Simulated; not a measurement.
# Ga2Ag2, PBE with spin-orbit coupling: a self-consistent calculation at fixed positions

Program: an electronic-structure code (development build), plane waves with its own PAW datasets. The cell is strained, with displaced atoms. It was generated, and needn't be a real material.

## Input

Lengths are in Å, energies in eV and positions fractional. Keys for the starting density, mixing and convergence are left out.

```yaml
crystal:
  lattice:
    - [6.334764, 0.001297, -0.001659]
    - [0.000649, 3.168682, 0.001052]
    - [-0.000829, 0.001052, 3.168289]
  atoms:
    - { symbol: Ga, position: [0.265793, 0.629654, 0.581802] }
    - { symbol: Ga, position: [0.799315, 0.629711, 0.51136] }
    - { symbol: Ag, position: [0.976099, 0.026869, 0.020262] }
    - { symbol: Ag, position: [0.551071, 0.996683, 0.007056] }
kpoints:
  mp_grid: { grid: [3, 6, 6], shift: [0.5, 0.0, 0.0] }
magnetization:
  noncollinear: true
  spin_orbit: true
scf:
  occupations: { method: fermi_dirac }
hamiltonian:
  pseudopotentials: { kind: paw_fr }
  xc: pbe
basis:
  ecutwfc: 420
```

## Result

- Free energy: -22750.3534 eV per cell, -5687.5884 eV per atom (its zero depends on the PAW datasets)
- Energy extrapolated to zero smearing: -22750.3330 eV per cell
- Valence electrons: 64
- k-points at the start of the run: 56
- Spin: spinor wavefunctions, with every site's spin moment under 0.01 μB

Electrons near each atom are the smooth valence density's integral over a sphere (radii in Å: Ga 1.40, Ag 1.40). The spheres may overlap, only waves up to 11 Å⁻¹ are summed, and the values aren't ionic charges.

| Atom | Electrons |
|---|---|
| Ga 1 | 12.01 |
| Ga 2 | 12.55 |
| Ag 3 | 18.46 |
| Ag 4 | 18.28 |

Long-wave Fourier components of the smooth valence density, as its integral over the cell times exp(-iG·r), in electrons:

| h k l | d, Å | Re | Im |
|---|---|---|---|
| 1 0 0 | 6.335 | 3.09 | 7.46 |
| 0 1 0 | 3.169 | 13.2 | 11.7 |
| 0 0 1 | 3.168 | 8.61 | 3.03 |
| 2 0 0 | 3.167 | 6.22 | 3.32 |
| 1 1 0 | 2.834 | -0.46 | 4.95 |
| 1 0 -1 | 2.834 | -5.62 | 6.13 |
| 1 -1 0 | 2.833 | -1.40 | 6.79 |
| 1 0 1 | 2.833 | 2.57 | 3.62 |
| 0 1 1 | 2.241 | 25.3 | -16.1 |
| 2 1 0 | 2.241 | 22.3 | -18.1 |
| 2 0 -1 | 2.241 | 30.2 | -3.01 |
| 0 1 -1 | 2.240 | 31.9 | -7.07 |
| 2 -1 0 | 2.240 | 29.6 | 4.21 |
| 2 0 1 | 2.239 | 28.3 | -14.1 |

This state isn't known to be the ground state.
